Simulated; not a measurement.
# Cu4Hg5Ti6, a composed functional: a self-consistent calculation at fixed positions

Program: an electronic-structure code (development build), plane waves with its own PAW datasets. The system is an isolated atom, molecule or cluster in a periodic box.

## Input

Lengths are in Å, energies in eV and positions fractional. Keys for the starting density, mixing and convergence are left out.

```yaml
crystal:
  lattice:
    - [14.308264, 0.0, 0.0]
    - [0.0, 14.434268, 0.0]
    - [0.0, 0.0, 14.516411]
  atoms:
    - { symbol: Cu, position: [0.556677603, 0.381556366, 0.372202265] }
    - { symbol: Hg, position: [0.499776445, 0.497806751, 0.504870482] }
    - { symbol: Cu, position: [0.643425849, 0.568380344, 0.589940565] }
    - { symbol: Ti, position: [0.701801368, 0.450376229, 0.46166979] }
    - { symbol: Cu, position: [0.391679017, 0.410224831, 0.615103453] }
    - { symbol: Ti, position: [0.450498334, 0.295595492, 0.487877883] }
    - { symbol: Hg, position: [0.599703094, 0.36747991, 0.573863912] }
    - { symbol: Ti, position: [0.535658422, 0.475552365, 0.70607717] }
    - { symbol: Cu, position: [0.40866036, 0.633737559, 0.423435899] }
    - { symbol: Ti, position: [0.46645633, 0.521875187, 0.29392283] }
    - { symbol: Hg, position: [0.604745754, 0.58940598, 0.380171515] }
    - { symbol: Ti, position: [0.546485386, 0.704404508, 0.513095218] }
    - { symbol: Hg, position: [0.353607484, 0.428069856, 0.417433953] }
    - { symbol: Ti, position: [0.298198632, 0.541352194, 0.536614567] }
    - { symbol: Hg, position: [0.438034098, 0.6158086, 0.626223609] }
kpoints:
  mp_grid: { grid: [1, 1, 1], shift: [0.0, 0.0, 0.0] }
magnetization:
  spin_polarized: false
scf:
  occupations: { method: fermi_dirac }
  lower_state_search: "off"
hamiltonian:
  pseudopotentials: { kind: paw }
  xc: { exchange: pbe, correlation: lda }
basis:
  ecutwfc: 420
```

## Result

- Free energy: -111283.5801 eV per cell, -7418.9053 eV per atom (its zero depends on the PAW datasets)
- Energy extrapolated to zero smearing: -111283.1069 eV per cell
- Valence electrons: 248
- k-points at the start of the run: 1
- Spin: not polarised

Electrons near each atom are the smooth valence density's integral over a sphere (radii in Å: Cu 1.40, Hg 1.40, Ti 1.40). The spheres may overlap, only waves up to 11 Å⁻¹ are summed, and the values aren't ionic charges.

| Atom | Electrons |
|---|---|
| Cu 1 | 18.46 |
| Hg 2 | 19.16 |
| Cu 3 | 18.46 |
| Ti 4 | 10.78 |
| Cu 5 | 18.52 |
| Ti 6 | 10.78 |
| Hg 7 | 18.90 |
| Ti 8 | 10.72 |
| Cu 9 | 18.50 |
| Ti 10 | 10.74 |
| Hg 11 | 18.82 |
| Ti 12 | 10.76 |
| Hg 13 | 18.86 |
| Ti 14 | 10.83 |
| Hg 15 | 18.84 |

Long-wave Fourier components of the smooth valence density, as its integral over the cell times exp(-iG·r), in electrons:

| h k l | d, Å | Re | Im |
|---|---|---|---|
| 0 0 1 | 14.516 | -194 | 0.45 |
| 0 1 0 | 14.434 | -193 | -1.56 |
| 1 0 0 | 14.308 | -192 | -0.38 |
| 0 1 1 | 10.236 | 147 | 1.12 |
| 0 1 -1 | 10.236 | 148 | 2.50 |
| 1 0 1 | 10.190 | 147 | 0.82 |
| 1 0 -1 | 10.190 | 147 | 0.90 |
| 1 1 0 | 10.162 | 146 | 0.69 |
| 1 -1 0 | 10.162 | 146 | 0.07 |
| 1 1 1 | 8.325 | -109 | -0.48 |
| 1 1 -1 | 8.325 | -109 | -2.20 |
| 1 -1 1 | 8.325 | -109 | -0.47 |
| 1 -1 -1 | 8.325 | -108 | -0.07 |
| 0 0 2 | 7.258 | 80.6 | -1.36 |

This state isn't known to be the ground state.
